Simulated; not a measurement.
# Cd2Au2S4Cs2, a composed functional: a self-consistent calculation at fixed positions

Program: an electronic-structure code (development build), plane waves with its own PAW datasets. The cell is strained, with displaced atoms. It was generated, and needn't be a real material.

## Input

Lengths are in Å, energies in eV and positions fractional. Keys for the starting density, mixing and convergence are left out.

```yaml
crystal:
  lattice:
    - [6.693771, -0.291893, 0.069423]
    - [3.658473, -7.156616, 0.196256]
    - [-0.063661, 0.138773, -6.197838]
  atoms:
    - { symbol: Cd, position: [0.728574, 0.032334, 0.523524] }
    - { symbol: Cd, position: [0.277376, 0.9851, 0.506088] }
    - { symbol: Au, position: [0.482623, 0.967474, 0.034285] }
    - { symbol: Au, position: [0.974654, 0.997257, 0.994908] }
    - { symbol: S, position: [0.588927, 0.780374, 0.69838] }
    - { symbol: S, position: [0.901109, 0.208384, 0.708758] }
    - { symbol: S, position: [0.389862, 0.202464, 0.265322] }
    - { symbol: S, position: [0.094229, 0.790295, 0.272036] }
    - { symbol: Cs, position: [0.256165, 0.467918, 0.766067] }
    - { symbol: Cs, position: [0.783116, 0.455306, 0.222065] }
kpoints:
  mp_grid: { grid: [3, 3, 3], shift: [0.0, 0.5, 0.5] }
magnetization:
  spin_polarized: false
scf:
  occupations: { method: fermi_dirac }
  lower_state_search: "off"
hamiltonian:
  pseudopotentials: { kind: paw }
  xc: { exchange: { rpbe: 0.7, b88: 0.3 }, correlation: pbe }
basis:
  ecutwfc: 420
```

## Result

- Free energy: -57872.2446 eV per cell, -5787.2245 eV per atom (its zero depends on the PAW datasets)
- Energy extrapolated to zero smearing: -57872.2446 eV per cell
- Valence electrons: 120
- k-points at the start of the run: 14
- Spin: not polarised

Electrons near each atom are the smooth valence density's integral over a sphere (radii in Å: Cd 1.40, Au 1.40, S 1.32, Cs 1.40). The spheres may overlap, only waves up to 11 Å⁻¹ are summed, and the values aren't ionic charges.

| Atom | Electrons |
|---|---|
| Cd 1 | 18.71 |
| Cd 2 | 18.84 |
| Au 3 | 18.03 |
| Au 4 | 17.93 |
| S 5 | 5.43 |
| S 6 | 5.41 |
| S 7 | 5.56 |
| S 8 | 5.36 |
| Cs 9 | 6.70 |
| Cs 10 | 6.71 |

Long-wave Fourier components of the smooth valence density, as its integral over the cell times exp(-iG·r), in electrons:

| h k l | d, Å | Re | Im |
|---|---|---|---|
| 0 1 0 | 6.985 | 61.8 | -1.35 |
| 1 1 0 | 6.237 | -0.17 | -3.09 |
| 0 0 1 | 6.192 | -4.61 | -0.09 |
| 1 0 0 | 5.827 | -4.27 | 0.39 |
| 0 1 -1 | 4.739 | -5.52 | 4.59 |
| 0 1 1 | 4.535 | -4.04 | 3.87 |
| 1 1 -1 | 4.476 | 3.44 | -4.30 |
| 1 1 1 | 4.317 | -1.35 | 2.18 |
| 1 0 1 | 4.250 | 3.74 | 2.08 |
| 1 0 -1 | 4.237 | 7.03 | -1.19 |
| 1 2 0 | 3.986 | 6.09 | -4.35 |
| 1 -1 0 | 3.672 | -9.79 | 3.26 |
| 0 2 0 | 3.493 | 48.4 | 5.53 |
| 1 2 -1 | 3.428 | -18.0 | -9.07 |

This state isn't known to be the ground state.
